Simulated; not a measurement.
# Au2TmIn, r2SCAN: a self-consistent calculation at fixed positions

Program: an electronic-structure code (development build), plane waves with its own PAW datasets. The cell matches entry 1510433 of the Crystallography Open Database, at 0.972 times its volume per atom.

## Input

Lengths are in Å, energies in eV and positions fractional. Keys for the starting density, mixing and convergence are left out.

```yaml
crystal:
  lattice:
    - [0.0, 3.396182, 3.396182]
    - [3.396182, 0.0, 3.396182]
    - [3.396182, 3.396182, 0.0]
  atoms:
    - { symbol: Au, position: [0.25, 0.25, 0.25] }
    - { symbol: Au, position: [0.75, 0.75, 0.75] }
    - { symbol: Tm, position: [0.5, 0.5, 0.5] }
    - { symbol: In, position: [0.0, 0.0, 0.0] }
kpoints:
  mp_grid: { grid: [5, 5, 5], shift: [0.0, 0.0, 0.0] }
magnetization:
  spin_polarized: false
scf:
  occupations: { method: fermi_dirac }
  lower_state_search: standard
hamiltonian:
  pseudopotentials: { kind: paw }
  xc: r2scan
basis:
  ecutwfc: 500
```

## Result

- Free energy: -44863.5952 eV per cell, -11215.8988 eV per atom (its zero depends on the PAW datasets)
- Energy extrapolated to zero smearing: -44863.4280 eV per cell
- Valence electrons: 74
- k-points at the start of the run: 63 (the crystal's symmetry wasn't imposed)
- Spin: not polarised

Electrons near each atom are the smooth valence density's integral over a sphere (radii in Å: Au 1.40, Tm 1.40, In 1.40). The spheres may overlap, only waves up to 11 Å⁻¹ are summed, and the values aren't ionic charges.

| Atom | Electrons |
|---|---|
| Au 1 | 17.94 |
| Au 2 | 17.94 |
| Tm 3 | 21.02 |
| In 4 | 11.50 |

Long-wave Fourier components of the smooth valence density, as its integral over the cell times exp(-iG·r), in electrons:

| h k l | d, Å | Re | Im |
|---|---|---|---|
| 0 0 1 | 3.922 | -8.78 | 0.00 |
| 0 1 0 | 3.922 | -8.78 | 0.00 |
| 1 0 0 | 3.922 | -8.78 | 0.00 |
| 1 1 1 | 3.922 | -8.78 | 0.00 |
| 0 1 1 | 3.396 | -0.75 | 0.00 |
| 1 0 1 | 3.396 | -0.75 | 0.00 |
| 1 1 0 | 3.396 | -0.75 | 0.00 |
| 0 1 -1 | 2.401 | 38.1 | 0.00 |
| 1 0 -1 | 2.401 | 38.1 | 0.00 |
| 1 1 2 | 2.401 | 38.1 | 0.00 |
| 1 2 1 | 2.401 | 38.1 | 0.00 |
| 1 -1 0 | 2.401 | 38.1 | 0.00 |
| 2 1 1 | 2.401 | 38.1 | 0.00 |
| 0 1 2 | 2.048 | -7.01 | 0.00 |

This state isn't known to be the ground state.
